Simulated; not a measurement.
# Zn8Se8, revPBE: a self-consistent calculation at fixed positions

Program: an electronic-structure code (development build), plane waves with its own PAW datasets. The cell is a slab in vacuum. It was generated, and needn't be a real material.

## Input

Lengths are in Å, energies in eV and positions fractional. Keys for the starting density, mixing and convergence are left out.

```yaml
crystal:
  lattice:
    - [4.167473, 0.0, 0.0]
    - [-1.914431, 6.831848, 0.0]
    - [0.0, 0.0, 25.69823]
  atoms:
    - { symbol: Zn, position: [0.184423, 0.729289, 0.033971] }
    - { symbol: Zn, position: [0.405981, 0.231823, 0.103878] }
    - { symbol: Zn, position: [0.633227, 0.791597, 0.174367] }
    - { symbol: Zn, position: [0.958688, 0.339915, 0.250457] }
    - { symbol: Zn, position: [0.247319, 0.904461, 0.317519] }
    - { symbol: Zn, position: [0.537408, 0.44691, 0.392022] }
    - { symbol: Zn, position: [0.767132, 0.983464, 0.454653] }
    - { symbol: Zn, position: [0.031515, 0.511719, 0.52682] }
    - { symbol: Se, position: [0.335038, 0.062559, 0.031303] }
    - { symbol: Se, position: [0.658997, 0.638083, 0.100945] }
    - { symbol: Se, position: [0.883905, 0.166141, 0.156602] }
    - { symbol: Se, position: [0.139545, 0.701583, 0.230967] }
    - { symbol: Se, position: [0.397062, 0.243072, 0.288839] }
    - { symbol: Se, position: [0.725332, 0.821092, 0.372606] }
    - { symbol: Se, position: [0.982631, 0.350669, 0.435886] }
    - { symbol: Se, position: [0.226091, 0.878907, 0.512042] }
kpoints:
  mp_grid: { grid: [5, 3, 1], shift: [0.0, 0.5, 0.0] }
magnetization:
  spin_polarized: false
scf:
  occupations: { method: fermi_dirac, width: 0.0311 }
  lower_state_search: "off"
hamiltonian:
  pseudopotentials: { kind: paw }
  xc: revpbe
basis:
  ecutwfc: 420
```

## Result

- Free energy: -70376.0020 eV per cell, -4398.5001 eV per atom (its zero depends on the PAW datasets)
- Energy extrapolated to zero smearing: -70375.9944 eV per cell
- Valence electrons: 224
- k-points at the start of the run: 8
- Spin: not polarised

Electrons near each atom are the smooth valence density's integral over a sphere (radii in Å: Zn 1.40, Se 1.40). The spheres may overlap, only waves up to 11 Å⁻¹ are summed, and the values aren't ionic charges.

| Atom | Electrons |
|---|---|
| Zn 1 | 11.00 |
| Zn 2 | 11.34 |
| Zn 3 | 11.34 |
| Zn 4 | 11.28 |
| Zn 5 | 11.16 |
| Zn 6 | 11.09 |
| Zn 7 | 11.15 |
| Zn 8 | 10.90 |
| Se 9 | 15.09 |
| Se 10 | 15.03 |
| Se 11 | 15.05 |
| Se 12 | 15.04 |
| Se 13 | 15.10 |
| Se 14 | 15.08 |
| Se 15 | 15.09 |
| Se 16 | 14.93 |

Long-wave Fourier components of the smooth valence density, as its integral over the cell times exp(-iG·r), in electrons:

| h k l | d, Å | Re | Im |
|---|---|---|---|
| 0 0 1 | 25.698 | -17.1 | -125 |
| 0 0 2 | 12.849 | 20.6 | -10.1 |
| 0 0 3 | 8.566 | -19.2 | -35.3 |
| 0 1 0 | 6.832 | 11.9 | 9.60 |
| 0 1 1 | 6.603 | 5.73 | -5.28 |
| 0 1 -1 | 6.603 | 9.34 | 1.59 |
| 0 0 4 | 6.425 | 14.8 | -10.9 |
| 0 1 2 | 6.032 | 13.9 | 10.5 |
| 0 1 -2 | 6.032 | 4.04 | 10.6 |
| 0 1 3 | 5.341 | 6.32 | -5.86 |
| 0 1 -3 | 5.341 | 9.94 | 2.92 |
| 0 0 5 | 5.140 | -12.0 | -16.0 |
| 0 1 4 | 4.680 | 15.3 | -2.75 |
| 0 1 -4 | 4.680 | 0.21 | 10.5 |

This state isn't known to be the ground state.
